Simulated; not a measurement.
# B8Os6Sc2, r2SCAN: a self-consistent calculation at fixed positions

Program: an electronic-structure code (development build), plane waves with its own PAW datasets. The cell is strained, with displaced atoms. It was generated, and needn't be a real material.

## Input

Lengths are in Å, energies in eV and positions fractional. Keys for the starting density, mixing and convergence are left out.

```yaml
crystal:
  lattice:
    - [2.97403, 0.003303, -0.020153]
    - [1.480411, -5.940351, 0.017774]
    - [0.067073, 0.046361, -9.715279]
  atoms:
    - { symbol: B, position: [0.622645, 0.707538, 0.735493] }
    - { symbol: B, position: [0.364515, 0.284243, 0.262848] }
    - { symbol: Os, position: [0.264016, 0.602131, 0.398679] }
    - { symbol: Os, position: [0.801911, 0.431333, 0.878473] }
    - { symbol: Os, position: [0.825064, 0.395216, 0.609035] }
    - { symbol: Os, position: [0.23921, 0.630566, 0.123301] }
    - { symbol: B, position: [0.388702, 0.232411, 0.762569] }
    - { symbol: B, position: [0.633135, 0.728899, 0.232144] }
    - { symbol: Sc, position: [0.465329, 0.003224, 0.993389] }
    - { symbol: Sc, position: [0.54109, 0.988263, 0.483612] }
    - { symbol: B, position: [0.199781, 0.683291, 0.876273] }
    - { symbol: B, position: [0.813805, 0.307117, 0.373034] }
    - { symbol: B, position: [0.86312, 0.325453, 0.102333] }
    - { symbol: B, position: [0.181261, 0.681315, 0.602603] }
    - { symbol: Os, position: [0.001245, 0.991058, 0.732915] }
    - { symbol: Os, position: [0.057331, 0.029108, 0.256957] }
kpoints:
  mp_grid: { grid: [6, 3, 2], shift: [0.5, 0.0, 0.0] }
magnetization:
  spin_polarized: false
scf:
  occupations: { method: fermi_dirac }
  lower_state_search: "off"
hamiltonian:
  pseudopotentials: { kind: paw }
  xc: r2scan
basis:
  ecutwfc: 500
```

## Result

- Free energy: -73922.9584 eV per cell, -4620.1849 eV per atom (its zero depends on the PAW datasets)
- Energy extrapolated to zero smearing: -73922.9016 eV per cell
- Valence electrons: 142
- k-points at the start of the run: 18
- Spin: not polarised

Electrons near each atom are the smooth valence density's integral over a sphere (radii in Å: B 1.15, Os 1.40, Sc 1.40). The spheres may overlap, only waves up to 11 Å⁻¹ are summed, and the values aren't ionic charges.

| Atom | Electrons |
|---|---|
| B 1 | 3.31 |
| B 2 | 3.40 |
| Os 3 | 15.37 |
| Os 4 | 15.42 |
| Os 5 | 15.24 |
| Os 6 | 15.61 |
| B 7 | 3.41 |
| B 8 | 3.88 |
| Sc 9 | 9.69 |
| Sc 10 | 9.91 |
| B 11 | 3.20 |
| B 12 | 3.40 |
| B 13 | 2.84 |
| B 14 | 3.33 |
| Os 15 | 15.50 |
| Os 16 | 15.63 |

Long-wave Fourier components of the smooth valence density, as its integral over the cell times exp(-iG·r), in electrons:

| h k l | d, Å | Re | Im |
|---|---|---|---|
| 0 0 1 | 9.714 | -4.30 | -0.28 |
| 0 1 0 | 5.942 | -3.05 | 2.87 |
| 0 1 -1 | 5.090 | -12.3 | 4.03 |
| 0 1 1 | 5.048 | 11.1 | -0.53 |
| 0 0 2 | 4.857 | -8.46 | 0.54 |
| 0 1 -2 | 3.778 | -12.6 | 3.87 |
| 0 1 2 | 3.743 | -9.80 | 1.13 |
| 0 0 3 | 3.238 | -0.82 | -1.09 |
| 0 2 0 | 2.971 | 31.3 | -4.59 |
| 1 0 0 | 2.886 | 10.3 | -4.57 |
| 1 1 0 | 2.883 | 18.9 | -9.11 |
| 0 1 -3 | 2.855 | -7.52 | -2.17 |
| 0 2 -1 | 2.849 | 20.0 | -6.50 |
| 0 2 1 | 2.833 | -22.2 | 2.50 |

This state isn't known to be the ground state.
